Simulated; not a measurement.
# Bi2RuBrO4, PBE with spin-orbit coupling: a self-consistent calculation at fixed positions

Program: an electronic-structure code (development build), plane waves with its own PAW datasets. The cell is a known structure type with other elements put in, then strained and with its atoms displaced. It was generated, and needn't be a real material.

## Input

Lengths are in Å, energies in eV and positions fractional. Keys for the starting density, mixing and convergence are left out.

```yaml
crystal:
  lattice:
    - [3.743233, 0.050852, 0.015283]
    - [0.050852, 3.830552, -0.047102]
    - [0.035829, -0.110424, 8.6895]
  atoms:
    - { symbol: Bi, position: [0.508474, 0.495332, 0.71951] }
    - { symbol: Bi, position: [0.491916, 0.495378, 0.2765] }
    - { symbol: Ru, position: [0.000624, 0.994659, 0.998599], spin: 2, spin_axis: [0.00412, -0.01271, 0.99991] }
    - { symbol: Br, position: [0.997469, 0.003646, 0.496529] }
    - { symbol: O, position: [0.495208, 0.000727, 0.842351] }
    - { symbol: O, position: [0.998969, 0.50532, 0.837388] }
    - { symbol: O, position: [0.499554, 0.997412, 0.157716] }
    - { symbol: O, position: [0.993963, 0.501394, 0.161413] }
kpoints:
  mp_grid: { grid: [5, 5, 2], shift: [0.5, 0.5, 0.5] }
magnetization:
  noncollinear: true
  spin_orbit: true
scf:
  occupations: { method: fermi_dirac, width: 0.1067 }
hamiltonian:
  pseudopotentials: { kind: paw_fr }
  xc: pbe
basis:
  ecutwfc: 420
```

## Result

- Free energy: -35805.3434 eV per cell, -4475.6679 eV per atom (its zero depends on the PAW datasets)
- Energy extrapolated to zero smearing: -35805.2903 eV per cell
- Valence electrons: 77
- k-points at the start of the run: 50
- Spin: spinor wavefunctions
- Total spin moment of the cell: about (-1.0, -0.2, 0.1) μB

Electrons near each atom are the smooth valence density's integral over a sphere (radii in Å: Bi 1.40, Ru 1.40, Br 1.40, O 0.95). The spheres may overlap, only waves up to 11 Å⁻¹ are summed, and the values aren't ionic charges. The spin moments are the program's own, under a smooth weight round each atom that overlaps its neighbours', so an atom can show some of a neighbour's spin and they needn't add up to the total.

| Atom | Electrons | Spin moment (x, y, z), μB |
|---|---|---|
| Bi 1 | 12.94 | -0.01, 0.00, 0.00 |
| Bi 2 | 12.98 | -0.01, 0.00, 0.00 |
| Ru 3 | 14.58 | -0.71, -0.14, 0.09 |
| Br 4 | 6.13 | -0.01, 0.00, 0.00 |
| O 5 | 5.63 | -0.03, -0.01, 0.00 |
| O 6 | 5.66 | -0.05, -0.01, 0.01 |
| O 7 | 5.64 | -0.03, -0.01, 0.00 |
| O 8 | 5.67 | -0.06, -0.01, 0.01 |

Long-wave Fourier components of the smooth valence density, as its integral over the cell times exp(-iG·r), in electrons:

| h k l | d, Å | Re | Im |
|---|---|---|---|
| 0 0 1 | 8.687 | 16.2 | -0.05 |
| 0 0 2 | 4.344 | -11.8 | -0.11 |
| 0 1 0 | 3.829 | -3.93 | 0.00 |
| 1 0 0 | 3.742 | -3.81 | 0.10 |
| 0 1 -1 | 3.536 | 10.7 | 0.64 |
| 0 1 1 | 3.471 | 10.6 | 0.71 |
| 1 0 1 | 3.448 | 9.49 | 0.00 |
| 1 0 -1 | 3.426 | 10.8 | -0.17 |
| 0 1 -2 | 2.909 | 26.6 | -0.11 |
| 0 0 3 | 2.896 | -2.78 | 0.28 |
| 1 0 2 | 2.847 | 25.6 | 0.56 |
| 0 1 2 | 2.837 | 25.8 | 1.18 |
| 1 0 -2 | 2.823 | 24.3 | -0.61 |
| 1 1 0 | 2.713 | 8.42 | 0.44 |

This state isn't known to be the ground state.
